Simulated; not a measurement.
# Ti2Zn6, r2SCAN: a self-consistent calculation at fixed positions

Program: an electronic-structure code (development build), plane waves with its own PAW datasets. The cell matches entry 1540232 of the Crystallography Open Database, at 1.047 times its volume per atom.

## Input

Lengths are in Å, energies in eV and positions fractional. Keys for the starting density, mixing and convergence are left out.

```yaml
crystal:
  lattice:
    - [3.06957039, 3.06957039, 0.0]
    - [3.06957039, -3.06957039, 0.0]
    - [0.0, 0.0, 3.06957039]
  atoms:
    - { symbol: Ti, position: [0.0, 0.0, 0.0] }
    - { symbol: Ti, position: [0.5, 0.5, 0.0] }
    - { symbol: Zn, position: [0.25, 0.75, 0.5] }
    - { symbol: Zn, position: [0.75, 0.25, 0.5] }
    - { symbol: Zn, position: [0.25, 0.25, 0.5] }
    - { symbol: Zn, position: [0.75, 0.75, 0.5] }
    - { symbol: Zn, position: [0.0, 0.5, 0.0] }
    - { symbol: Zn, position: [0.5, 0.0, 0.0] }
kpoints:
  mp_grid: { grid: [4, 4, 6], shift: [0.0, 0.0, 0.5] }
magnetization:
  spin_polarized: true
scf:
  occupations: { method: fermi_dirac }
hamiltonian:
  pseudopotentials: { kind: paw }
  xc: r2scan
basis:
  ecutwfc: 500
```

## Result

- Free energy: -24927.6706 eV per cell, -3115.9588 eV per atom (its zero depends on the PAW datasets)
- Energy extrapolated to zero smearing: -24927.6000 eV per cell
- Valence electrons: 96
- k-points at the start of the run: 18
- Spin: collinear, with every site's spin moment under 0.01 μB

Electrons near each atom are the smooth valence density's integral over a sphere (radii in Å: Ti 1.40, Zn 1.40). The spheres may overlap, only waves up to 11 Å⁻¹ are summed, and the values aren't ionic charges.

| Atom | Electrons |
|---|---|
| Ti 1 | 14.19 |
| Ti 2 | 14.19 |
| Zn 3 | 14.41 |
| Zn 4 | 14.41 |
| Zn 5 | 14.41 |
| Zn 6 | 14.41 |
| Zn 7 | 14.41 |
| Zn 8 | 14.41 |

Long-wave Fourier components of the smooth valence density, as its integral over the cell times exp(-iG·r), in electrons:

| h k l | d, Å | Re | Im |
|---|---|---|---|
| 0 0 1 | 3.070 | -1.64 | 0.00 |
| 1 1 0 | 3.070 | -1.64 | 0.00 |
| 1 -1 0 | 3.070 | -1.64 | 0.00 |
| 0 2 0 | 2.171 | -2.75 | 0.00 |
| 1 1 1 | 2.171 | -2.75 | 0.00 |
| 1 1 -1 | 2.171 | -2.75 | 0.00 |
| 1 -1 1 | 2.171 | -2.75 | 0.00 |
| 1 -1 -1 | 2.171 | -2.75 | 0.00 |
| 2 0 0 | 2.171 | -2.75 | 0.00 |
| 0 2 1 | 1.772 | 42.0 | 0.00 |
| 0 2 -1 | 1.772 | 42.0 | 0.00 |
| 2 0 1 | 1.772 | 42.0 | 0.00 |
| 2 0 -1 | 1.772 | 42.0 | 0.00 |
| 0 0 2 | 1.535 | 35.4 | 0.00 |

This state isn't known to be the ground state.
